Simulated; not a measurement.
# PbTiO3, a composed functional: a self-consistent calculation at fixed positions

Program: an electronic-structure code (development build), plane waves with its own PAW datasets. The cell is strained, with displaced atoms. It was generated, and needn't be a real material.

## Input

Lengths are in Å, energies in eV and positions fractional. Keys for the starting density, mixing and convergence are left out.

```yaml
crystal:
  lattice:
    - [3.958906, -0.038857, 0.027426]
    - [-0.038857, 3.925564, 0.025133]
    - [0.027426, 0.025133, 3.960935]
  atoms:
    - { symbol: Pb, position: [0.980687, 0.03342, 0.005355] }
    - { symbol: Ti, position: [0.488177, 0.506183, 0.509027] }
    - { symbol: O, position: [0.984178, 0.522419, 0.489282] }
    - { symbol: O, position: [0.481928, 0.994062, 0.48592] }
    - { symbol: O, position: [0.509328, 0.495243, 0.024232] }
kpoints:
  mp_grid: { grid: [3, 3, 3], shift: [0, 0, 0] }
magnetization:
  spin_polarized: false
scf:
  occupations: { method: fermi_dirac, width: 0.0928 }
hamiltonian:
  pseudopotentials: { kind: paw }
  xc:
    exchange: pbe
    correlation: pbe
    exx: { coeff: 0.448, omega: 0.311 }
basis:
  ecutwfc: 420
```

## Result

The hybrid ran on the mesh above. Its free energy and density were then corrected to a 5×5×5 mesh, by adding the change that a PBE run showed between the two meshes.

- Free energy: -16116.7152 eV per cell, -3223.3430 eV per atom (its zero depends on the PAW datasets)
- Valence electrons: 44
- k-points at the start of the run: 14
- Spin: not polarised

Electrons near each atom are the smooth valence density's integral over a sphere (radii in Å: Pb 1.40, Ti 1.40, O 0.95). The spheres may overlap, only waves up to 11 Å⁻¹ are summed, and the values aren't ionic charges.

| Atom | Electrons |
|---|---|
| Pb 1 | 11.74 |
| Ti 2 | 11.72 |
| O 3 | 5.77 |
| O 4 | 5.78 |
| O 5 | 5.77 |

Long-wave Fourier components of the smooth valence density, as the integral over the cell of the density times exp(-iG·r), in electrons:

| h k l | d, Å | Re | Im |
|---|---|---|---|
| 0 0 1 | 3.960 | -4.31 | -1.44 |
| 1 0 0 | 3.958 | -4.31 | 0.74 |
| 0 1 0 | 3.925 | -4.42 | -0.82 |
| 1 0 1 | 2.820 | 9.32 | 1.81 |
| 1 -1 0 | 2.815 | 8.96 | 1.25 |
| 0 1 1 | 2.806 | 9.05 | -2.62 |
| 1 0 -1 | 2.780 | 9.04 | 1.45 |
| 0 1 -1 | 2.770 | 9.00 | -2.56 |
| 1 1 0 | 2.760 | 9.10 | -0.98 |
| 1 -1 1 | 2.295 | 10.3 | 2.09 |
| 1 -1 -1 | 2.294 | 10.5 | 1.80 |
| 1 1 1 | 2.284 | 10.5 | -0.23 |
| 1 1 -1 | 2.244 | 10.4 | -0.50 |
| 0 0 2 | 1.980 | 17.7 | -0.78 |

This state isn't known to be the ground state.
